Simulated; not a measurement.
# Ba2Cu2Br2O4, PBE +U: a self-consistent calculation at fixed positions

Program: an electronic-structure code (development build), plane waves with its own PAW datasets. The cell is a crystal's, with a point defect. It was generated, and needn't be a real material.

## Input

Lengths are in Å, energies in eV and positions fractional. Keys for the starting density, mixing and convergence are left out.

```yaml
crystal:
  lattice:
    - [0.036509, 5.43791, -0.04739]
    - [5.647012, 0.036509, -0.015168]
    - [2.861691, 2.799479, -7.371403]
  atoms:
    - { symbol: Ba, position: [0.370595, 0.37611, 0.266886] }
    - { symbol: Ba, position: [0.644802, 0.636202, 0.729279] }
    - { symbol: Cu, position: [0.983134, 0.47411, 0.003642], spin: 1.0 }
    - { symbol: Cu, position: [0.996917, 0.976482, 0.009323], spin: 1.0 }
    - { symbol: Br, position: [0.765773, 0.283421, 0.504895] }
    - { symbol: Br, position: [0.243636, 0.749036, 0.491341] }
    - { symbol: O, position: [0.25271, 0.241999, 0.005867] }
    - { symbol: O, position: [0.245436, 0.744991, 0.988275] }
    - { symbol: O, position: [0.753911, 0.754914, 0.997549] }
    - { symbol: O, position: [0.74102, 0.235466, 0.012971] }
kpoints:
  mp_grid: { grid: [4, 4, 3], shift: [0.0, 0.0, 0.5] }
magnetization:
  spin_polarized: true
scf:
  occupations: { method: fermi_dirac }
  lower_state_search: "off"
hamiltonian:
  pseudopotentials: { kind: paw }
  xc: pbe
  hubbard:
    projectors: all-electron-ortho-atomic
    sites: [{ species: Cu, l: d, u_eff: 5.85 }]
basis:
  ecutwfc: 420
```

## Result

- Free energy: -32987.0313 eV per cell, -3298.7031 eV per atom (its zero depends on the PAW datasets)
- Energy extrapolated to zero smearing: -32987.0198 eV per cell
- Valence electrons: 96
- k-points at the start of the run: 26
- Spin: collinear, with every site's spin moment under 0.01 μB

Electrons near each atom are the smooth valence density's integral over a sphere (radii in Å: Ba 1.40, Cu 1.40, Br 1.40, O 0.95). The spheres may overlap, only waves up to 11 Å⁻¹ are summed, and the values aren't ionic charges.

| Atom | Electrons |
|---|---|
| Ba 1 | 7.37 |
| Ba 2 | 7.36 |
| Cu 3 | 19.09 |
| Cu 4 | 19.00 |
| Br 5 | 6.14 |
| Br 6 | 6.15 |
| O 7 | 5.48 |
| O 8 | 5.52 |
| O 9 | 5.52 |
| O 10 | 5.53 |

Long-wave Fourier components of the smooth valence density, as its integral over the cell times exp(-iG·r), in electrons:

| h k l | d, Å | Re | Im |
|---|---|---|---|
| 0 0 1 | 7.339 | 44.9 | -1.80 |
| 0 1 1 | 5.279 | -7.23 | -0.81 |
| 0 1 0 | 5.261 | -9.43 | 0.23 |
| 1 0 1 | 5.127 | 24.3 | 1.13 |
| 1 0 0 | 5.070 | 25.9 | 2.48 |
| 1 1 1 | 3.942 | 2.13 | -0.68 |
| 1 -1 0 | 3.891 | 1.44 | -1.97 |
| 0 1 2 | 3.707 | 5.13 | -1.39 |
| 0 1 -1 | 3.688 | 9.80 | -0.07 |
| 0 0 2 | 3.670 | 49.4 | -2.85 |
| 1 0 2 | 3.668 | 40.8 | -0.69 |
| 1 0 -1 | 3.606 | 37.5 | 2.69 |
| 1 1 2 | 3.497 | 6.21 | -2.10 |
| 1 -1 1 | 3.450 | 6.38 | -1.18 |

This state isn't known to be the ground state.
